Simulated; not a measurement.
# RbP4As3, PBEsol: a self-consistent calculation at fixed positions

Program: an electronic-structure code (development build), plane waves with its own PAW datasets. The cell is a known structure type with other elements put in, then strained and with its atoms displaced. It was generated, and needn't be a real material.

## Input

Lengths are in Å, energies in eV and positions fractional. Keys for the starting density, mixing and convergence are left out.

```yaml
crystal:
  lattice:
    - [4.239972, 0.001143, -0.006302]
    - [0.001143, 4.252853, 0.002852]
    - [-0.015645, 0.00708, 10.546972]
  atoms:
    - { symbol: Rb, position: [0.962724, 0.084789, 0.506791] }
    - { symbol: P, position: [0.979593, 0.577209, 0.151032] }
    - { symbol: P, position: [0.550332, 0.057782, 0.168899] }
    - { symbol: P, position: [0.014822, 0.548195, 0.848533] }
    - { symbol: P, position: [0.481606, 0.986281, 0.835388] }
    - { symbol: As, position: [0.414687, 0.434653, 0.283943] }
    - { symbol: As, position: [0.575066, 0.463879, 0.690817] }
    - { symbol: As, position: [0.040849, 0.89159, 0.000878] }
kpoints:
  mp_grid: { grid: [4, 4, 2], shift: [0.0, 0.0, 0.0] }
magnetization:
  spin_polarized: false
scf:
  occupations: { method: fermi_dirac }
  lower_state_search: "off"
hamiltonian:
  pseudopotentials: { kind: paw }
  xc: pbesol
basis:
  ecutwfc: 420
```

## Result

- Free energy: -20611.6312 eV per cell, -2576.4539 eV per atom (its zero depends on the PAW datasets)
- Energy extrapolated to zero smearing: -20611.5602 eV per cell
- Valence electrons: 74
- k-points at the start of the run: 20
- Spin: not polarised

Electrons near each atom are the smooth valence density's integral over a sphere (radii in Å: Rb 1.40, P 1.39, As 1.40). The spheres may overlap, only waves up to 11 Å⁻¹ are summed, and the values aren't ionic charges.

| Atom | Electrons |
|---|---|
| Rb 1 | 7.47 |
| P 2 | 4.66 |
| P 3 | 4.51 |
| P 4 | 4.46 |
| P 5 | 4.16 |
| As 6 | 14.27 |
| As 7 | 13.91 |
| As 8 | 14.44 |

Long-wave Fourier components of the smooth valence density, as its integral over the cell times exp(-iG·r), in electrons:

| h k l | d, Å | Re | Im |
|---|---|---|---|
| 0 0 1 | 10.547 | 7.83 | -0.45 |
| 0 0 2 | 5.274 | -7.70 | -4.06 |
| 0 1 0 | 4.253 | -8.13 | -1.51 |
| 1 0 0 | 4.240 | -3.60 | -1.69 |
| 0 1 1 | 3.946 | 7.82 | 12.8 |
| 0 1 -1 | 3.942 | 13.1 | 12.9 |
| 1 0 -1 | 3.938 | 21.7 | -4.85 |
| 1 0 1 | 3.930 | 3.04 | -4.26 |
| 0 0 3 | 3.516 | 13.7 | 4.62 |
| 0 1 2 | 3.313 | 27.5 | 12.3 |
| 1 0 -2 | 3.309 | 23.9 | -2.49 |
| 0 1 -2 | 3.308 | 28.3 | 7.11 |
| 1 0 2 | 3.300 | 37.5 | 1.57 |
| 1 1 0 | 3.003 | 22.5 | 10.7 |

This state isn't known to be the ground state.
